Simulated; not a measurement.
# Li4Ca2, PBE: a self-consistent calculation at fixed positions

Program: an electronic-structure code (development build), plane waves with its own PAW datasets. The cell matches entry 1536964 of the Crystallography Open Database, at 0.999 times its volume per atom.

## Input

Lengths are in Å, energies in eV and positions fractional. Keys for the starting density, mixing and convergence are left out.

```yaml
crystal:
  lattice:
    - [0.0, 4.42576, 4.42576]
    - [4.42576, 0.0, 4.42576]
    - [4.42576, 4.42576, 0.0]
  atoms:
    - { symbol: Li, position: [0.625, 0.625, 0.625] }
    - { symbol: Li, position: [0.125, 0.625, 0.625] }
    - { symbol: Li, position: [0.625, 0.625, 0.125] }
    - { symbol: Li, position: [0.625, 0.125, 0.625] }
    - { symbol: Ca, position: [0.0, 0.0, 0.0] }
    - { symbol: Ca, position: [0.25, 0.25, 0.25] }
kpoints:
  mp_grid: { grid: [4, 4, 4], shift: [0.0, 0.0, 0.0] }
magnetization:
  spin_polarized: false
scf:
  occupations: { method: fermi_dirac, width: 0.0141 }
  lower_state_search: "off"
hamiltonian:
  pseudopotentials: { kind: paw }
  xc: pbe
basis:
  ecutwfc: 420
```

## Result

- Free energy: -4452.5047 eV per cell, -742.0841 eV per atom (its zero depends on the PAW datasets)
- Energy extrapolated to zero smearing: -4452.5031 eV per cell
- Valence electrons: 32
- k-points at the start of the run: 8
- Spin: not polarised

Electrons near each atom are the smooth valence density's integral over a sphere (radii in Å: Li 1.40, Ca 1.40). The spheres may overlap, only waves up to 11 Å⁻¹ are summed, and the values aren't ionic charges.

| Atom | Electrons |
|---|---|
| Li 1 | 2.47 |
| Li 2 | 2.47 |
| Li 3 | 2.47 |
| Li 4 | 2.47 |
| Ca 5 | 8.30 |
| Ca 6 | 8.30 |

Long-wave Fourier components of the smooth valence density, as its integral over the cell times exp(-iG·r), in electrons:

| h k l | d, Å | Re | Im |
|---|---|---|---|
| 0 0 1 | 5.110 | 4.31 | -4.31 |
| 0 1 0 | 5.110 | 4.31 | -4.31 |
| 1 0 0 | 5.110 | 4.31 | -4.31 |
| 1 1 1 | 5.110 | 4.31 | 4.31 |
| 0 1 -1 | 3.130 | 11.4 | 0.00 |
| 1 0 -1 | 3.130 | 11.4 | 0.00 |
| 1 1 2 | 3.130 | 11.4 | 0.00 |
| 1 2 1 | 3.130 | 11.4 | 0.00 |
| 1 -1 0 | 3.130 | 11.4 | 0.00 |
| 2 1 1 | 3.130 | 11.4 | 0.00 |
| 0 1 2 | 2.669 | 7.44 | 7.44 |
| 0 2 1 | 2.669 | 7.44 | 7.44 |
| 1 0 2 | 2.669 | 7.44 | 7.44 |
| 1 1 -1 | 2.669 | 7.44 | -7.44 |

This state isn't known to be the ground state.
